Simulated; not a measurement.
# HoAu, PBE +U: a self-consistent calculation at fixed positions

Program: an electronic-structure code (development build), plane waves with its own PAW datasets. The cell is a known structure type with other elements put in, then strained and with its atoms displaced. It was generated, and needn't be a real material.

## Input

Lengths are in Å, energies in eV and positions fractional. Keys for the starting density, mixing and convergence are left out.

```yaml
crystal:
  lattice:
    - [3.479121, 0.045876, -0.028961]
    - [0.045876, 3.546381, -0.013311]
    - [-0.028961, -0.013311, 3.552028]
  atoms:
    - { symbol: Ho, position: [0.542253, 0.539726, 0.530231], spin: 4.0 }
    - { symbol: Au, position: [0.101825, 0.018094, 0.960357], spin: 0.0 }
kpoints:
  mp_grid: { grid: [5, 5, 5], shift: [0.0, 0.0, 0.0] }
magnetization:
  spin_polarized: true
scf:
  occupations: { method: tetrahedron }
hamiltonian:
  pseudopotentials: { kind: paw }
  xc: pbe
  hubbard:
    projectors: all-electron-ortho-atomic
    sites: [{ species: Ho, l: f, u_eff: 6.39 }]
basis:
  ecutwfc: 420
```

## Result

- Free energy: -24469.4401 eV per cell, -12234.7201 eV per atom (its zero depends on the PAW datasets)
- Valence electrons: 40
- k-points at the start of the run: 63
- Spin: collinear
- Total spin moment of the cell: about 4.1 μB

Electrons near each atom are the smooth valence density's integral over a sphere (radii in Å: Ho 1.40, Au 1.40). The spheres may overlap, only waves up to 11 Å⁻¹ are summed, and the values aren't ionic charges. The spin moments are the program's own, from other spheres that don't overlap.

| Atom | Electrons | Spin moment, μB |
|---|---|---|
| Ho 1 | 18.83 | 4.02 |
| Au 2 | 17.97 | -0.01 |

Eigenvalues of the Hubbard occupation matrices (spin up; spin down):

- Ho 1 4f: 1.00 1.00 1.00 1.00 1.00 1.00 1.00; 0.01 0.01 0.01 0.01 1.00 1.00 1.00

Long-wave Fourier components of the smooth valence density, as its integral over the cell times exp(-iG·r), in electrons:

| h k l | d, Å | Re | Im |
|---|---|---|---|
| 0 0 1 | 3.552 | -1.64 | 6.14 |
| 0 1 0 | 3.545 | -1.11 | 2.17 |
| 1 0 0 | 3.478 | -3.60 | -4.05 |
| 0 1 -1 | 2.518 | 20.7 | -4.16 |
| 1 1 0 | 2.516 | 17.2 | -12.4 |
| 1 0 -1 | 2.505 | 17.6 | -8.41 |
| 0 1 1 | 2.500 | 20.0 | -3.61 |
| 1 0 1 | 2.465 | 19.1 | -8.65 |
| 1 -1 0 | 2.451 | 19.5 | -4.93 |
| 1 1 -1 | 2.070 | -5.22 | -3.10 |
| 1 1 1 | 2.037 | -0.96 | 2.69 |
| 1 -1 -1 | 2.023 | -4.24 | -6.57 |
| 1 -1 1 | 2.011 | -2.41 | -0.01 |
| 0 0 2 | 1.776 | 12.2 | -0.20 |

This state isn't known to be the ground state. An open f shell has many self-consistent states, and a run often ends in a higher one.
